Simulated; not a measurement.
# Li4Sn2HfF, PBE: a self-consistent calculation at fixed positions

Program: an electronic-structure code (development build), plane waves with its own PAW datasets. The cell is a crystal's, with a point defect. It was generated, and needn't be a real material.

## Input

Lengths are in Å, energies in eV and positions fractional. Keys for the starting density, mixing and convergence are left out.

```yaml
crystal:
  lattice:
    - [5.146263, 0.110008, -0.062339]
    - [-2.477862, 4.623658, 0.05218]
    - [-2.621401, 1.535695, 6.977661]
  atoms:
    - { symbol: Li, position: [0.785578, 0.221725, 0.358056] }
    - { symbol: Li, position: [0.188902, 0.781066, 0.648631] }
    - { symbol: Li, position: [0.952738, 0.090647, 0.794699] }
    - { symbol: Li, position: [0.067544, 0.917517, 0.22313] }
    - { symbol: Sn, position: [0.636416, 0.369755, 0.898053] }
    - { symbol: Sn, position: [0.350551, 0.625517, 0.083866] }
    - { symbol: Hf, position: [0.473405, 0.474611, 0.50653] }
    - { symbol: F, position: [0.210141, 0.954507, 0.000599] }
kpoints:
  mp_grid: { grid: [4, 4, 3], shift: [0.0, 0.0, 0.5] }
magnetization:
  spin_polarized: false
scf:
  occupations: { method: fermi_dirac }
  lower_state_search: "off"
hamiltonian:
  pseudopotentials: { kind: paw }
  xc: pbe
basis:
  ecutwfc: 420
```

## Result

- Free energy: -29396.1986 eV per cell, -3674.5248 eV per atom (its zero depends on the PAW datasets)
- Energy extrapolated to zero smearing: -29396.1086 eV per cell
- Valence electrons: 73
- k-points at the start of the run: 26
- Spin: not polarised

Electrons near each atom are the smooth valence density's integral over a sphere (radii in Å: Li 1.40, Sn 1.40, Hf 1.40, F 0.96). The spheres may overlap, only waves up to 11 Å⁻¹ are summed, and the values aren't ionic charges.

| Atom | Electrons |
|---|---|
| Li 1 | 2.53 |
| Li 2 | 2.55 |
| Li 3 | 2.98 |
| Li 4 | 2.67 |
| Sn 5 | 12.27 |
| Sn 6 | 12.34 |
| Hf 7 | 23.77 |
| F 8 | 6.79 |

Long-wave Fourier components of the smooth valence density, as its integral over the cell times exp(-iG·r), in electrons:

| h k l | d, Å | Re | Im |
|---|---|---|---|
| 0 0 1 | 6.938 | 1.48 | 2.16 |
| 0 1 0 | 4.552 | -25.2 | -2.00 |
| 1 0 0 | 4.464 | -27.0 | -10.2 |
| 1 -1 -1 | 4.354 | -30.1 | -6.59 |
| 0 1 1 | 4.280 | 21.8 | 3.72 |
| 1 0 -1 | 4.224 | 18.3 | -1.99 |
| 1 -1 0 | 4.038 | 16.3 | -6.40 |
| 0 0 2 | 3.469 | 26.9 | -0.34 |
| 0 1 -1 | 3.461 | 7.46 | 6.10 |
| 1 -1 -2 | 3.415 | 2.88 | -2.28 |
| 1 0 1 | 3.413 | 4.50 | -4.67 |
| 0 1 2 | 3.124 | -4.46 | 1.10 |
| 1 0 -2 | 3.108 | -7.14 | -9.99 |
| 1 -1 1 | 2.995 | -9.22 | -3.75 |

This state isn't known to be the ground state.
